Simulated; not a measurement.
# Se4SnCdCu2, PBE: a self-consistent calculation at fixed positions

Program: an electronic-structure code (development build), plane waves with its own PAW datasets. The cell is strained, with displaced atoms. It was generated, and needn't be a real material.

## Input

Lengths are in Å, energies in eV and positions fractional. Keys for the starting density, mixing and convergence are left out.

```yaml
crystal:
  lattice:
    - [-0.007887, 5.917201, -0.016929]
    - [5.904011, -0.007887, -0.011617]
    - [2.959417, 2.971204, -5.773446]
  atoms:
    - { symbol: Se, position: [0.427089, 0.397004, 0.705471] }
    - { symbol: Se, position: [0.547236, 0.118664, 0.273761] }
    - { symbol: Se, position: [0.872457, 0.904953, 0.703051] }
    - { symbol: Se, position: [0.147003, 0.612238, 0.251943] }
    - { symbol: Sn, position: [0.467188, 0.479162, 0.028825] }
    - { symbol: Cd, position: [0.025852, 0.023456, 0.98076] }
    - { symbol: Cu, position: [0.8062, 0.256184, 0.471232] }
    - { symbol: Cu, position: [0.25086, 0.750644, 0.485087] }
kpoints:
  mp_grid: { grid: [4, 4, 3], shift: [0.5, 0.5, 0.5] }
magnetization:
  spin_polarized: false
scf:
  occupations: { method: fermi_dirac }
  lower_state_search: "off"
hamiltonian:
  pseudopotentials: { kind: paw }
  xc: pbe
basis:
  ecutwfc: 420
```

## Result

- Free energy: -49406.6434 eV per cell, -6175.8304 eV per atom (its zero depends on the PAW datasets)
- Energy extrapolated to zero smearing: -49406.6409 eV per cell
- Valence electrons: 136
- k-points at the start of the run: 24
- Spin: not polarised

Electrons near each atom are the smooth valence density's integral over a sphere (radii in Å: Se 1.40, Sn 1.40, Cd 1.40, Cu 1.40). The spheres may overlap, only waves up to 11 Å⁻¹ are summed, and the values aren't ionic charges.

| Atom | Electrons |
|---|---|
| Se 1 | 15.06 |
| Se 2 | 15.23 |
| Se 3 | 15.10 |
| Se 4 | 15.30 |
| Sn 5 | 12.50 |
| Cd 6 | 18.63 |
| Cu 7 | 18.65 |
| Cu 8 | 18.61 |

Long-wave Fourier components of the smooth valence density, as its integral over the cell times exp(-iG·r), in electrons:

| h k l | d, Å | Re | Im |
|---|---|---|---|
| 0 0 1 | 5.759 | -16.0 | -5.66 |
| 1 0 1 | 5.276 | -6.78 | -0.40 |
| 0 1 1 | 5.262 | 3.63 | 2.17 |
| 1 0 0 | 5.251 | 4.09 | -9.31 |
| 0 1 0 | 5.246 | 5.34 | -4.97 |
| 1 -1 0 | 4.185 | -4.85 | 3.00 |
| 1 1 1 | 4.174 | -7.33 | 5.32 |
| 1 1 2 | 3.391 | 61.3 | -44.4 |
| 1 -1 1 | 3.388 | 46.1 | 44.5 |
| 1 -1 -1 | 3.384 | 49.4 | -51.7 |
| 1 1 0 | 3.369 | 53.5 | 36.2 |
| 1 0 2 | 3.229 | 15.0 | 4.06 |
| 0 1 2 | 3.224 | 10.3 | 6.17 |
| 0 1 -1 | 3.213 | 5.66 | -6.23 |

This state isn't known to be the ground state.
